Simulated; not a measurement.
# Ni2Hg2, PBE: a self-consistent calculation at fixed positions

Program: an electronic-structure code (development build), plane waves with its own PAW datasets. The cell matches entry 7221237 of the Crystallography Open Database, at 1.042 times its volume per atom.

## Input

Lengths are in Å, energies in eV and positions fractional. Keys for the starting density, mixing and convergence are left out.

```yaml
crystal:
  lattice:
    - [4.278647, 0.0, 0.0]
    - [0.0, 4.278647, 0.0]
    - [0.0, 0.0, 3.183638]
  atoms:
    - { symbol: Ni, position: [0.0, 0.5, 0.5] }
    - { symbol: Ni, position: [0.5, 0.0, 0.5] }
    - { symbol: Hg, position: [0.0, 0.0, 0.0] }
    - { symbol: Hg, position: [0.5, 0.5, 0.0] }
kpoints:
  mp_grid: { grid: [4, 4, 6], shift: [0.0, 0.0, 0.5] }
magnetization:
  spin_polarized: false
scf:
  occupations: { method: fermi_dirac }
  lower_state_search: "off"
hamiltonian:
  pseudopotentials: { kind: paw }
  xc: pbe
basis:
  ecutwfc: 420
```

## Result

- Free energy: -39305.4563 eV per cell, -9826.3641 eV per atom (its zero depends on the PAW datasets)
- Energy extrapolated to zero smearing: -39305.4226 eV per cell
- Valence electrons: 76
- k-points at the start of the run: 18
- Spin: not polarised

Electrons near each atom are the smooth valence density's integral over a sphere (radii in Å: Ni 1.38, Hg 1.40). The spheres may overlap, only waves up to 11 Å⁻¹ are summed, and the values aren't ionic charges.

| Atom | Electrons |
|---|---|
| Ni 1 | 17.67 |
| Ni 2 | 17.67 |
| Hg 3 | 18.88 |
| Hg 4 | 18.88 |

Long-wave Fourier components of the smooth valence density, as its integral over the cell times exp(-iG·r), in electrons:

| h k l | d, Å | Re | Im |
|---|---|---|---|
| 0 0 1 | 3.184 | -1.87 | 0.00 |
| 1 1 0 | 3.026 | -2.26 | 0.00 |
| 1 -1 0 | 3.026 | -2.26 | 0.00 |
| 1 1 1 | 2.193 | 40.3 | 0.00 |
| 1 1 -1 | 2.193 | 40.3 | 0.00 |
| 1 -1 1 | 2.193 | 40.3 | 0.00 |
| 1 -1 -1 | 2.193 | 40.3 | 0.00 |
| 0 2 0 | 2.139 | 39.3 | 0.00 |
| 2 0 0 | 2.139 | 39.3 | 0.00 |
| 0 2 1 | 1.776 | -6.36 | 0.00 |
| 0 2 -1 | 1.776 | -6.36 | 0.00 |
| 2 0 1 | 1.776 | -6.36 | 0.00 |
| 2 0 -1 | 1.776 | -6.36 | 0.00 |
| 0 0 2 | 1.592 | 26.8 | 0.00 |

This state isn't known to be the ground state.
